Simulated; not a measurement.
# CeAs, r2SCAN: a self-consistent calculation at fixed positions

Program: an electronic-structure code (development build), plane waves with its own PAW datasets. The cell is a slab in vacuum. It was generated, and needn't be a real material.

## Input

Lengths are in Å, energies in eV and positions fractional. Keys for the starting density, mixing and convergence are left out.

```yaml
crystal:
  lattice:
    - [4.25734, 0.0, 0.0]
    - [2.178807, 3.713545, 0.0]
    - [0.0, 0.0, 18.83328556]
  atoms:
    - { symbol: Ce, position: [0.079335, 0.055551, 0.45132858], spin: 1.0 }
    - { symbol: As, position: [0.738643, 0.753387, 0.54867142] }
  symmetry: { detect: false, time_reversal: true }
kpoints:
  mp_grid: { grid: [5, 5, 1], shift: [0.5, 0.0, 0.0] }
magnetization:
  spin_polarized: true
scf:
  occupations: { method: fermi_dirac, width: 0.0231 }
  lower_state_search: "off"
hamiltonian:
  pseudopotentials: { kind: paw }
  xc: r2scan
efield:
  axis: 3
  dipole_correction: true
  amplitude: -0.033
basis:
  ecutwfc: 500
```

## Result

- Free energy: -11453.9021 eV per cell, -5726.9510 eV per atom (its zero depends on the PAW datasets)
- Energy extrapolated to zero smearing: -11453.9020 eV per cell
- Valence electrons: 27
- k-points at the start of the run: 13
- Spin: collinear
- Total spin moment of the cell: about 1.0 μB

Electrons near each atom are the smooth valence density's integral over a sphere (radii in Å: Ce 1.40, As 1.40). The spheres may overlap, only waves up to 11 Å⁻¹ are summed, and the values aren't ionic charges. The spin moments are the program's own, from other spheres that don't overlap.

| Atom | Electrons | Spin moment, μB |
|---|---|---|
| Ce 1 | 9.26 | 1.02 |
| As 2 | 13.83 | -0.12 |

Long-wave Fourier components of the smooth valence density, as its integral over the cell times exp(-iG·r), in electrons:

| h k l | d, Å | Re | Im |
|---|---|---|---|
| 0 0 1 | 18.833 | -25.3 | 1.06 |
| 0 0 2 | 9.417 | 20.5 | -2.24 |
| 0 0 3 | 6.278 | -14.1 | 3.46 |
| 0 0 4 | 4.708 | 7.17 | -4.47 |
| 0 0 5 | 3.767 | -0.98 | 5.07 |
| 1 1 0 | 3.715 | -7.39 | -5.14 |
| 0 1 0 | 3.713 | 5.99 | 9.33 |
| 1 0 0 | 3.672 | 4.48 | 8.46 |
| 1 1 1 | 3.645 | 5.86 | 0.32 |
| 1 1 -1 | 3.645 | 8.20 | 9.31 |
| 0 1 1 | 3.643 | -9.56 | -10.5 |
| 0 1 -1 | 3.643 | -1.65 | -7.23 |
| 1 0 1 | 3.604 | -8.33 | -9.83 |
| 1 0 -1 | 3.604 | -0.03 | -6.24 |

This state isn't known to be the ground state. An open f shell has many self-consistent states, and a run often ends in a higher one.
